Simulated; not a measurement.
# SnAs, PBE: a self-consistent calculation at fixed positions

Program: an electronic-structure code (development build), plane waves with its own PAW datasets. The cell is a known structure type with other elements put in, at an estimated volume. It was generated, and needn't be a real material.

## Input

Lengths are in Å, energies in eV and positions fractional. Keys for the starting density, mixing and convergence are left out.

```yaml
crystal:
  lattice:
    - [0.0, 3.040071, 3.040071]
    - [3.040071, 0.0, 3.040071]
    - [3.040071, 3.040071, 0.0]
  atoms:
    - { symbol: Sn, position: [0.0, 0.0, 0.0] }
    - { symbol: As, position: [0.25, 0.25, 0.25] }
kpoints:
  mp_grid: { grid: [5, 5, 5], shift: [0.0, 0.0, 0.0] }
magnetization:
  spin_polarized: false
scf:
  occupations: { method: fermi_dirac }
  lower_state_search: "off"
hamiltonian:
  pseudopotentials: { kind: paw }
  xc: pbe
basis:
  ecutwfc: 420
```

## Result

- Free energy: -10879.9187 eV per cell, -5439.9594 eV per atom (its zero depends on the PAW datasets)
- Energy extrapolated to zero smearing: -10879.8775 eV per cell
- Valence electrons: 29
- k-points at the start of the run: 10
- Spin: not polarised

Electrons near each atom are the smooth valence density's integral over a sphere (radii in Å: Sn 1.40, As 1.40). The spheres may overlap, only waves up to 11 Å⁻¹ are summed, and the values aren't ionic charges.

| Atom | Electrons |
|---|---|
| Sn 1 | 12.33 |
| As 2 | 14.13 |

Long-wave Fourier components of the smooth valence density, as the integral over the cell of the density times exp(-iG·r), in electrons:

| h k l | d, Å | Re | Im |
|---|---|---|---|
| 0 0 1 | 3.510 | 9.17 | -11.0 |
| 0 1 0 | 3.510 | 9.17 | -11.0 |
| 1 0 0 | 3.510 | 9.17 | -11.0 |
| 1 1 1 | 3.510 | 9.17 | 11.0 |
| 0 1 1 | 3.040 | -1.91 | 0.00 |
| 1 0 1 | 3.040 | -1.91 | 0.00 |
| 1 1 0 | 3.040 | -1.91 | 0.00 |
| 0 1 -1 | 2.150 | 13.4 | 0.00 |
| 1 0 -1 | 2.150 | 13.4 | 0.00 |
| 1 1 2 | 2.150 | 13.4 | 0.00 |
| 1 2 1 | 2.150 | 13.4 | 0.00 |
| 1 -1 0 | 2.150 | 13.4 | 0.00 |
| 2 1 1 | 2.150 | 13.4 | 0.00 |
| 0 1 2 | 1.833 | 4.58 | 6.46 |

This state isn't known to be the ground state.
